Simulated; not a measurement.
# Be2Co2, r2SCAN: a self-consistent calculation at fixed positions

Program: an electronic-structure code (development build), plane waves with its own PAW datasets. The cell is strained, with displaced atoms. It was generated, and needn't be a real material.

## Input

Lengths are in Å, energies in eV and positions fractional. Keys for the starting density, mixing and convergence are left out.

```yaml
crystal:
  lattice:
    - [5.188274, -0.037411, -0.082246]
    - [-0.018706, 2.642117, 0.039101]
    - [-0.041123, 0.039101, 2.634185]
  atoms:
    - { symbol: Be, position: [0.988255, 0.959587, 0.994397] }
    - { symbol: Be, position: [0.494721, 0.965652, 0.050308] }
    - { symbol: Co, position: [0.267461, 0.46568, 0.505177] }
    - { symbol: Co, position: [0.735588, 0.542378, 0.550856] }
kpoints:
  mp_grid: { grid: [4, 7, 7], shift: [0.5, 0.5, 0.0] }
magnetization:
  spin_polarized: false
scf:
  occupations: { method: fermi_dirac, width: 0.1008 }
  lower_state_search: "off"
hamiltonian:
  pseudopotentials: { kind: paw }
  xc: r2scan
basis:
  ecutwfc: 500
```

## Result

- Free energy: -10450.0472 eV per cell, -2612.5118 eV per atom (its zero depends on the PAW datasets)
- Energy extrapolated to zero smearing: -10449.9828 eV per cell
- Valence electrons: 38
- k-points at the start of the run: 98
- Spin: not polarised

Electrons near each atom are the smooth valence density's integral over a sphere (radii in Å: Be 1.31, Co 1.39). The spheres may overlap, only waves up to 11 Å⁻¹ are summed, and the values aren't ionic charges.

| Atom | Electrons |
|---|---|
| Be 1 | 2.44 |
| Be 2 | 2.77 |
| Co 3 | 17.11 |
| Co 4 | 17.19 |

Long-wave Fourier components of the smooth valence density, as its integral over the cell times exp(-iG·r), in electrons:

| h k l | d, Å | Re | Im |
|---|---|---|---|
| 1 0 0 | 5.186 | -3.07 | 0.09 |
| 0 1 0 | 2.641 | -22.0 | 0.83 |
| 0 0 1 | 2.632 | -22.0 | 3.95 |
| 2 0 0 | 2.593 | -22.0 | 0.55 |
| 1 0 -1 | 2.377 | 5.24 | 0.77 |
| 1 -1 0 | 2.366 | 7.32 | 0.12 |
| 1 1 0 | 2.341 | -3.07 | 0.12 |
| 1 0 1 | 2.318 | -0.93 | 0.29 |
| 0 1 1 | 1.892 | 16.5 | -3.36 |
| 2 0 -1 | 1.877 | 16.7 | 2.66 |
| 2 -1 0 | 1.863 | 16.2 | 0.10 |
| 2 1 0 | 1.838 | 17.6 | -0.78 |
| 0 1 -1 | 1.838 | 17.3 | 2.64 |
| 2 0 1 | 1.819 | 17.1 | -3.38 |

This state isn't known to be the ground state.
